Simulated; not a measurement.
# Os6Pu10, a composed functional: a self-consistent calculation at fixed positions

Program: an electronic-structure code (development build), plane waves with its own PAW datasets. The cell matches entry 1523242 of the Crystallography Open Database, at 1.044 times its volume per atom.

## Input

Lengths are in Å, energies in eV and positions fractional. Keys for the starting density, mixing and convergence are left out.

```yaml
crystal:
  lattice:
    - [0.0, 0.0, 5.747332]
    - [5.520462, -5.520462, 2.873666]
    - [5.520462, 5.520462, -2.873666]
  atoms:
    - { symbol: Os, position: [0.657, 0.5, 0.814] }
    - { symbol: Os, position: [0.157, 0.186, 0.5] }
    - { symbol: Os, position: [0.343, 0.5, 0.186] }
    - { symbol: Os, position: [0.843, 0.814, 0.5] }
    - { symbol: Os, position: [0.25, 0.0, 0.0] }
    - { symbol: Os, position: [0.75, 0.0, 0.0] }
    - { symbol: Pu, position: [0.219, 0.864, 0.302] }
    - { symbol: Pu, position: [0.083, 0.698, 0.864] }
    - { symbol: Pu, position: [0.781, 0.136, 0.698] }
    - { symbol: Pu, position: [0.917, 0.302, 0.136] }
    - { symbol: Pu, position: [0.281, 0.302, 0.864] }
    - { symbol: Pu, position: [0.417, 0.864, 0.698] }
    - { symbol: Pu, position: [0.719, 0.698, 0.136] }
    - { symbol: Pu, position: [0.583, 0.136, 0.302] }
    - { symbol: Pu, position: [0.75, 0.5, 0.5] }
    - { symbol: Pu, position: [0.25, 0.5, 0.5] }
kpoints:
  mp_grid: { grid: [4, 3, 3], shift: [0.5, 0.0, 0.0] }
magnetization:
  spin_polarized: false
scf:
  occupations: { method: cold, width: 0.1739 }
hamiltonian:
  pseudopotentials: { kind: paw }
  xc: { exchange: r2scan, correlation: pbe }
basis:
  ecutwfc: 500
```

## Result

- Free energy: -219110.6363 eV per cell, -13694.4148 eV per atom (its zero depends on the PAW datasets)
- Energy extrapolated to zero smearing: -219110.6980 eV per cell
- Valence electrons: 256
- k-points at the start of the run: 18 (the crystal's symmetry wasn't imposed)
- Spin: not polarised

Electrons near each atom are the smooth valence density's integral over a sphere (radii in Å: Os 1.40, Pu 1.40). The spheres may overlap, only waves up to 11 Å⁻¹ are summed, and the values aren't ionic charges.

| Atom | Electrons |
|---|---|
| Os 1 | 14.92 |
| Os 2 | 14.92 |
| Os 3 | 14.92 |
| Os 4 | 14.92 |
| Os 5 | 14.98 |
| Os 6 | 14.98 |
| Pu 7 | 13.36 |
| Pu 8 | 13.35 |
| Pu 9 | 13.35 |
| Pu 10 | 13.36 |
| Pu 11 | 13.36 |
| Pu 12 | 13.35 |
| Pu 13 | 13.35 |
| Pu 14 | 13.36 |
| Pu 15 | 13.60 |
| Pu 16 | 13.60 |

Long-wave Fourier components of the smooth valence density, as the integral over the cell of the density times exp(-iG·r), in electrons:

| h k l | d, Å | Re | Im |
|---|---|---|---|
| 0 0 1 | 7.807 | 2.15 | 0.00 |
| 0 1 0 | 7.807 | 2.15 | 0.00 |
| 0 1 1 | 5.521 | 9.85 | 0.01 |
| 0 1 -1 | 5.521 | 9.85 | 0.00 |
| 0 0 2 | 3.904 | 12.9 | 0.01 |
| 0 2 0 | 3.904 | 12.9 | 0.01 |
| 1 0 1 | 3.745 | -9.04 | 0.02 |
| 1 -1 0 | 3.745 | 9.04 | 0.01 |
| 1 -1 -1 | 3.745 | -9.02 | 0.00 |
| 1 0 -2 | 3.745 | 9.02 | 0.00 |
| 1 1 1 | 3.745 | 9.02 | 0.00 |
| 1 2 0 | 3.745 | -9.02 | 0.00 |
| 1 1 -2 | 3.745 | -9.04 | -0.01 |
| 1 2 -1 | 3.745 | 9.04 | -0.02 |

This state isn't known to be the ground state.
